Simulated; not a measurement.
# Sb4Te4S2, r2SCAN: a self-consistent calculation at fixed positions

Program: an electronic-structure code (development build), plane waves with its own PAW datasets. The cell is a slab in vacuum. It was generated, and needn't be a real material.

## Input

Lengths are in Å, energies in eV and positions fractional. Keys for the starting density, mixing and convergence are left out.

```yaml
crystal:
  lattice:
    - [4.346178, 0.0, 0.0]
    - [0.136758, 10.397369, 0.0]
    - [0.0, 0.0, 23.04242886]
  atoms:
    - { symbol: Sb, position: [0.590409, 0.207553, 0.39922652] }
    - { symbol: Sb, position: [0.08098, 0.292714, 0.54898924] }
    - { symbol: Sb, position: [0.083962, 0.907379, 0.48075397] }
    - { symbol: Sb, position: [0.587376, 0.995329, 0.63111528] }
    - { symbol: Te, position: [0.039891, 0.408968, 0.43040721] }
    - { symbol: Te, position: [0.575834, 0.504913, 0.57783883] }
    - { symbol: Te, position: [0.561803, 0.705386, 0.44815377] }
    - { symbol: Te, position: [0.102495, 0.771343, 0.60185265] }
    - { symbol: S, position: [0.077274, 0.007756, 0.36888472] }
    - { symbol: S, position: [0.574853, 0.108357, 0.51824211] }
kpoints:
  mp_grid: { grid: [4, 2, 1], shift: [0.0, 0.0, 0.0] }
magnetization:
  spin_polarized: false
scf:
  occupations: { method: fermi_dirac }
  lower_state_search: "off"
hamiltonian:
  pseudopotentials: { kind: paw }
  xc: r2scan
efield:
  axis: 3
  dipole_correction: true
basis:
  ecutwfc: 500
```

## Result

- Free energy: -55784.7277 eV per cell, -5578.4728 eV per atom (its zero depends on the PAW datasets)
- Energy extrapolated to zero smearing: -55784.6069 eV per cell
- Valence electrons: 136
- k-points at the start of the run: 6
- Spin: not polarised

Electrons near each atom are the smooth valence density's integral over a sphere (radii in Å: Sb 1.40, Te 1.40, S 1.32). The spheres may overlap, only waves up to 11 Å⁻¹ are summed, and the values aren't ionic charges.

| Atom | Electrons |
|---|---|
| Sb 1 | 12.75 |
| Sb 2 | 12.78 |
| Sb 3 | 12.78 |
| Sb 4 | 12.79 |
| Te 5 | 13.99 |
| Te 6 | 13.94 |
| Te 7 | 13.92 |
| Te 8 | 13.88 |
| S 9 | 5.02 |
| S 10 | 5.12 |

Long-wave Fourier components of the smooth valence density, as its integral over the cell times exp(-iG·r), in electrons:

| h k l | d, Å | Re | Im |
|---|---|---|---|
| 0 0 1 | 23.042 | -117 | 6.21 |
| 0 0 2 | 11.521 | 68.7 | -7.38 |
| 0 1 0 | 10.397 | 5.84 | -0.92 |
| 0 1 1 | 9.477 | -12.5 | 3.41 |
| 0 1 -1 | 9.477 | 9.39 | -1.87 |
| 0 1 2 | 7.719 | 7.77 | -2.65 |
| 0 1 -2 | 7.719 | -21.7 | 2.21 |
| 0 0 3 | 7.681 | -15.0 | 2.09 |
| 0 1 3 | 6.178 | 2.50 | -2.01 |
| 0 1 -3 | 6.178 | 18.9 | 0.25 |
| 0 0 4 | 5.761 | -23.0 | 6.62 |
| 0 2 0 | 5.199 | -3.50 | 14.7 |
| 0 2 1 | 5.071 | 1.94 | -6.04 |
| 0 2 -1 | 5.071 | 8.73 | -21.8 |

This state isn't known to be the ground state.
